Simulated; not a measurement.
# Er2As2, PBE +U: a self-consistent calculation at fixed positions

Program: an electronic-structure code (development build), plane waves with its own PAW datasets. The cell is a known structure type with other elements put in, at an estimated volume. It was generated, and needn't be a real material.

## Input

Lengths are in Å, energies in eV and positions fractional. Keys for the starting density, mixing and convergence are left out.

```yaml
crystal:
  lattice:
    - [2.79040776, 2.79040776, 0.0]
    - [-2.79040776, 2.79040776, 0.0]
    - [0.0, 0.0, 5.58081552]
  atoms:
    - { symbol: Er, position: [0.0, 0.0, 0.0], spin: 3.0 }
    - { symbol: Er, position: [0.5, 0.5, 0.5], spin: -3.0 }
    - { symbol: As, position: [0.0, 0.0, 0.5] }
    - { symbol: As, position: [0.5, 0.5, 0.0] }
kpoints:
  mp_grid: { grid: [5, 5, 3], shift: [0.0, 0.0, 0.0] }
magnetization:
  spin_polarized: true
scf:
  occupations: { method: fermi_dirac }
hamiltonian:
  pseudopotentials: { kind: paw }
  xc: pbe
  hubbard:
    sites: [{ species: Er, l: f, u_eff: 5.66 }]
    projectors: all-electron-ortho-atomic
basis:
  ecutwfc: 420
```

## Result

- Free energy: -33890.8476 eV per cell, -8472.7119 eV per atom (its zero depends on the PAW datasets)
- Energy extrapolated to zero smearing: -33890.8340 eV per cell
- Valence electrons: 74
- k-points at the start of the run: 38 (the crystal's symmetry wasn't imposed)
- Spin: collinear
- Total spin moment of the cell: about 0.0 μB

Electrons near each atom are the smooth valence density's integral over a sphere (radii in Å: Er 1.40, As 1.40). The spheres may overlap, only waves up to 11 Å⁻¹ are summed, and the values aren't ionic charges. The spin moments are the program's own, from other spheres that don't overlap.

| Atom | Electrons | Spin moment, μB |
|---|---|---|
| Er 1 | 19.92 | 3.00 |
| Er 2 | 19.92 | -3.00 |
| As 3 | 14.37 | 0.01 |
| As 4 | 14.37 | -0.01 |

Long-wave Fourier components of the smooth valence density, as its integral over the cell times exp(-iG·r), in electrons:

| h k l | d, Å | Re | Im |
|---|---|---|---|
| 0 1 1 | 3.222 | 8.79 | 0.00 |
| 0 1 -1 | 3.222 | 8.79 | 0.00 |
| 1 0 1 | 3.222 | 8.79 | 0.00 |
| 1 0 -1 | 3.222 | 8.79 | 0.00 |
| 0 0 2 | 2.790 | 46.5 | 0.00 |
| 1 1 0 | 2.790 | 46.5 | 0.00 |
| 1 -1 0 | 2.790 | 46.5 | 0.00 |
| 0 2 0 | 1.973 | 33.8 | 0.00 |
| 1 1 2 | 1.973 | 33.8 | 0.00 |
| 1 1 -2 | 1.973 | 33.8 | 0.00 |
| 1 -1 2 | 1.973 | 33.8 | 0.00 |
| 1 -1 -2 | 1.973 | 33.8 | 0.00 |
| 2 0 0 | 1.973 | 33.8 | 0.00 |
| 1 2 1 | 1.683 | 4.38 | 0.00 |

A later search on this cell and these settings reached a state 1.3 meV per atom lower, so the state above isn't the ground state. An open f shell has many self-consistent states, and a run often ends in a higher one.
